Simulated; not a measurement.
# F6KRb2Bi, a composed functional: a self-consistent calculation at fixed positions

Program: an electronic-structure code (development build), plane waves with its own PAW datasets. The cell is disordered. It was generated, and needn't be a real material.

## Input

Lengths are in Å, energies in eV and positions fractional. Keys for the starting density, mixing and convergence are left out.

```yaml
crystal:
  lattice:
    - [5.545229, 0.404624, 0.123784]
    - [-0.154291, 6.342951, -0.125989]
    - [-0.365583, 0.890449, 5.921055]
  atoms:
    - { symbol: F, position: [0.603421, 0.075361, 0.525183] }
    - { symbol: F, position: [0.970853, 0.134814, 0.217396] }
    - { symbol: F, position: [0.171823, 0.319414, 0.302194] }
    - { symbol: F, position: [0.129668, 0.53144, 0.079218] }
    - { symbol: F, position: [0.341431, 0.508236, 0.867557] }
    - { symbol: F, position: [0.138895, 0.857686, 0.992142] }
    - { symbol: K, position: [0.014758, 0.233322, 0.741855] }
    - { symbol: Rb, position: [0.171391, 0.758742, 0.461406] }
    - { symbol: Rb, position: [0.642139, 0.810418, 0.008036] }
    - { symbol: Bi, position: [0.567418, 0.293868, 0.17901] }
kpoints:
  mp_grid: { grid: [3, 3, 3], shift: [0.5, 0.0, 0.0] }
magnetization:
  spin_polarized: false
scf:
  occupations: { method: cold, width: 0.0301 }
  lower_state_search: "off"
hamiltonian:
  pseudopotentials: { kind: paw }
  xc: { exchange: { slater: 0.41, rpbe: 0.59 }, correlation: lyp }
basis:
  ecutwfc: 420
```

## Result

- Free energy: -24968.9827 eV per cell, -2496.8983 eV per atom (its zero depends on the PAW datasets)
- Energy extrapolated to zero smearing: -24968.9824 eV per cell
- Valence electrons: 84
- k-points at the start of the run: 14
- Spin: not polarised

Electrons near each atom are the smooth valence density's integral over a sphere (radii in Å: F 0.96, K 1.40, Rb 1.40, Bi 1.40). The spheres may overlap, only waves up to 11 Å⁻¹ are summed, and the values aren't ionic charges.

| Atom | Electrons |
|---|---|
| F 1 | 6.63 |
| F 2 | 6.64 |
| F 3 | 6.63 |
| F 4 | 6.60 |
| F 5 | 6.65 |
| F 6 | 6.62 |
| K 7 | 7.81 |
| Rb 8 | 7.44 |
| Rb 9 | 7.48 |
| Bi 10 | 12.58 |

Long-wave Fourier components of the smooth valence density, as its integral over the cell times exp(-iG·r), in electrons:

| h k l | d, Å | Re | Im |
|---|---|---|---|
| 0 1 0 | 6.284 | -0.83 | -12.8 |
| 0 0 1 | 5.944 | 14.9 | -15.3 |
| 1 0 0 | 5.552 | 4.85 | -12.6 |
| 0 1 1 | 4.634 | -19.6 | 6.72 |
| 1 1 0 | 4.272 | 9.37 | 14.4 |
| 1 0 -1 | 4.129 | -0.63 | -3.03 |
| 0 1 -1 | 4.059 | 1.42 | 5.07 |
| 1 -1 0 | 4.057 | -4.67 | 12.3 |
| 1 0 1 | 3.989 | 1.18 | -2.87 |
| 1 1 1 | 3.578 | 10.9 | 0.26 |
| 1 -1 -1 | 3.538 | 14.8 | 1.21 |
| 1 1 -1 | 3.370 | -1.81 | 2.48 |
| 1 -1 1 | 3.191 | 1.06 | 1.63 |
| 0 2 0 | 3.142 | -11.0 | 3.65 |

This state isn't known to be the ground state.
